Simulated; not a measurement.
# P2Cu2Hf, PBE: a self-consistent calculation at fixed positions

Program: an electronic-structure code (development build), plane waves with its own PAW datasets. The cell is a known structure type with other elements put in, at an estimated volume. It was generated, and needn't be a real material.

## Input

Lengths are in Å, energies in eV and positions fractional. Keys for the starting density, mixing and convergence are left out.

```yaml
crystal:
  lattice:
    - [1.923162, 3.331014, 0.0]
    - [-1.923162, 3.331014, 0.0]
    - [0.0, 0.0, 6.177226]
  atoms:
    - { symbol: P, position: [0.3333, 0.3334, 0.2645] }
    - { symbol: P, position: [0.6667, 0.6666, 0.7355] }
    - { symbol: Cu, position: [0.3333, 0.3334, 0.637] }
    - { symbol: Cu, position: [0.6667, 0.6666, 0.363] }
    - { symbol: Hf, position: [0.0, 0.0, 0.0] }
kpoints:
  mp_grid: { grid: [5, 5, 3], shift: [0.0, 0.0, 0.0] }
magnetization:
  spin_polarized: false
scf:
  occupations: { method: fermi_dirac }
  lower_state_search: "off"
hamiltonian:
  pseudopotentials: { kind: paw }
  xc: pbe
basis:
  ecutwfc: 420
```

## Result

- Free energy: -30486.0145 eV per cell, -6097.2029 eV per atom (its zero depends on the PAW datasets)
- Energy extrapolated to zero smearing: -30486.0019 eV per cell
- Valence electrons: 74
- k-points at the start of the run: 24
- Spin: not polarised

Electrons near each atom are the smooth valence density's integral over a sphere (radii in Å: P 1.39, Cu 1.40, Hf 1.40). The spheres may overlap, only waves up to 11 Å⁻¹ are summed, and the values aren't ionic charges.

| Atom | Electrons |
|---|---|
| P 1 | 4.92 |
| P 2 | 4.92 |
| Cu 3 | 18.96 |
| Cu 4 | 18.96 |
| Hf 5 | 23.86 |

Long-wave Fourier components of the smooth valence density, as its integral over the cell times exp(-iG·r), in electrons:

| h k l | d, Å | Re | Im |
|---|---|---|---|
| 0 0 1 | 6.177 | -0.57 | 0.00 |
| 0 1 0 | 3.331 | 1.05 | 0.00 |
| 1 0 0 | 3.331 | 1.07 | 0.00 |
| 1 1 0 | 3.331 | 1.07 | 0.00 |
| 0 0 2 | 3.089 | 9.45 | 0.00 |
| 0 1 1 | 2.932 | 42.5 | 0.00 |
| 0 1 -1 | 2.932 | 10.6 | 0.00 |
| 1 0 1 | 2.932 | 42.5 | 0.00 |
| 1 0 -1 | 2.932 | 10.6 | 0.00 |
| 1 1 1 | 2.932 | 10.6 | 0.00 |
| 1 1 -1 | 2.932 | 42.5 | 0.00 |
| 0 1 2 | 2.265 | -4.67 | 0.00 |
| 0 1 -2 | 2.265 | 37.5 | 0.00 |
| 1 0 2 | 2.265 | -4.68 | 0.00 |

This state isn't known to be the ground state.
